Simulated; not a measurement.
# S2, r2SCAN: a self-consistent calculation at fixed positions

Program: an electronic-structure code (development build), plane waves with its own PAW datasets. The system is an isolated atom, molecule or cluster in a periodic box.

## Input

Lengths are in Å, energies in eV and positions fractional. Keys for the starting density, mixing and convergence are left out.

```yaml
crystal:
  lattice:
    - [12.196207, 0.0, 0.0]
    - [0.0, 9.938996, 0.0]
    - [0.0, 0.0, 12.210882]
  atoms:
    - { symbol: S, position: [0.353929, 0.713084, 0.277308] }
    - { symbol: S, position: [0.32985, 0.754992, 0.079916] }
kpoints:
  mp_grid: { grid: [1, 1, 1], shift: [0.0, 0.0, 0.0] }
magnetization:
  spin_polarized: false
scf:
  occupations: { method: methfessel_paxton, width: 0.0161 }
  lower_state_search: "off"
hamiltonian:
  pseudopotentials: { kind: paw }
  xc: r2scan
basis:
  ecutwfc: 500
```

## Result

- Free energy: -1807.4591 eV per cell, -903.7296 eV per atom (its zero depends on the PAW datasets)
- Energy extrapolated to zero smearing: -1807.4568 eV per cell
- Valence electrons: 12
- k-points at the start of the run: 1
- Spin: not polarised

Electrons near each atom are the smooth valence density's integral over a sphere (radii in Å: S 1.32). The spheres may overlap, only waves up to 11 Å⁻¹ are summed, and the values aren't ionic charges.

| Atom | Electrons |
|---|---|
| S 1 | 4.78 |
| S 2 | 4.78 |

Long-wave Fourier components of the smooth valence density, as its integral over the cell times exp(-iG·r), in electrons:

| h k l | d, Å | Re | Im |
|---|---|---|---|
| 0 0 1 | 12.211 | 4.04 | -8.39 |
| 1 0 0 | 12.196 | -6.17 | -9.47 |
| 0 1 0 | 9.939 | -1.09 | 10.9 |
| 1 0 1 | 8.629 | -8.25 | 1.07 |
| 1 0 -1 | 8.629 | 4.78 | -7.89 |
| 0 1 1 | 7.708 | 7.89 | 4.82 |
| 0 1 -1 | 7.708 | -7.25 | 2.63 |
| 1 1 0 | 7.705 | 9.23 | -4.77 |
| 1 -1 0 | 7.705 | -7.94 | 6.39 |
| 1 1 1 | 6.516 | -0.24 | -8.38 |
| 1 1 -1 | 6.516 | 6.20 | 4.67 |
| 1 -1 1 | 6.516 | 1.54 | 6.60 |
| 1 -1 -1 | 6.516 | -8.17 | -3.89 |
| 0 0 2 | 6.105 | -2.05 | -2.56 |

This state isn't known to be the ground state.
